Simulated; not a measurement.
# Zr2Si2O8, r2SCAN: a self-consistent calculation at fixed positions

Program: an electronic-structure code (development build), plane waves with its own PAW datasets. The cell is strained, with displaced atoms. It was generated, and needn't be a real material.

## Input

Lengths are in Å, energies in eV and positions fractional. Keys for the starting density, mixing and convergence are left out.

```yaml
crystal:
  lattice:
    - [-3.331305, 3.31546, 2.968226]
    - [3.356777, -3.319618, 3.001483]
    - [3.319796, 3.308109, -2.972892]
  atoms:
    - { symbol: Zr, position: [0.007923, 0.010075, 0.014878] }
    - { symbol: Zr, position: [0.751116, 0.245, 0.495646] }
    - { symbol: Si, position: [0.495432, 0.498068, 0.993783] }
    - { symbol: Si, position: [0.24009, 0.737911, 0.496688] }
    - { symbol: O, position: [0.545932, 0.347794, 0.202266] }
    - { symbol: O, position: [0.092244, 0.389973, 0.302314] }
    - { symbol: O, position: [0.128177, 0.337181, 0.791894] }
    - { symbol: O, position: [0.102004, 0.792351, 0.694199] }
    - { symbol: O, position: [0.205378, 0.904574, 0.301274] }
    - { symbol: O, position: [0.655289, 0.450041, 0.801293] }
    - { symbol: O, position: [0.611457, 0.902025, 0.691522] }
    - { symbol: O, position: [0.669696, 0.860732, 0.199557] }
kpoints:
  mp_grid: { grid: [4, 4, 4], shift: [0.0, 0.0, 0.0] }
magnetization:
  spin_polarized: false
scf:
  occupations: { method: fermi_dirac }
  lower_state_search: "off"
hamiltonian:
  pseudopotentials: { kind: paw }
  xc: r2scan
basis:
  ecutwfc: 500
```

## Result

- Free energy: -14235.7657 eV per cell, -1186.3138 eV per atom (its zero depends on the PAW datasets)
- Energy extrapolated to zero smearing: -14235.7657 eV per cell
- Valence electrons: 80
- k-points at the start of the run: 36
- Spin: not polarised

Electrons near each atom are the smooth valence density's integral over a sphere (radii in Å: Zr 1.40, Si 1.40, O 0.95). The spheres may overlap, only waves up to 11 Å⁻¹ are summed, and the values aren't ionic charges.

| Atom | Electrons |
|---|---|
| Zr 1 | 10.09 |
| Zr 2 | 10.17 |
| Si 3 | 7.02 |
| Si 4 | 7.57 |
| O 5 | 5.90 |
| O 6 | 5.95 |
| O 7 | 5.91 |
| O 8 | 5.94 |
| O 9 | 5.91 |
| O 10 | 5.90 |
| O 11 | 5.87 |
| O 12 | 5.90 |

Long-wave Fourier components of the smooth valence density, as the integral over the cell of the density times exp(-iG·r), in electrons:

| h k l | d, Å | Re | Im |
|---|---|---|---|
| 1 -1 0 | 4.710 | -0.09 | 0.63 |
| 0 0 1 | 4.694 | -0.93 | -0.99 |
| 0 1 0 | 4.469 | 4.79 | -5.26 |
| 0 1 -1 | 4.437 | 4.30 | 4.65 |
| 1 0 -1 | 4.431 | 3.97 | -3.63 |
| 1 0 0 | 4.431 | 5.42 | 4.66 |
| 1 -1 -1 | 3.338 | 19.0 | 0.54 |
| 1 -1 1 | 3.312 | 18.2 | -1.61 |
| 1 1 -1 | 2.985 | -0.51 | -0.32 |
| 1 -2 0 | 2.679 | -0.98 | 1.68 |
| 0 1 1 | 2.671 | -1.14 | -2.07 |
| 1 -2 1 | 2.665 | -0.46 | -0.50 |
| 2 -1 -1 | 2.661 | 0.11 | 0.08 |
| 1 0 -2 | 2.657 | -1.13 | -0.31 |

This state isn't known to be the ground state.
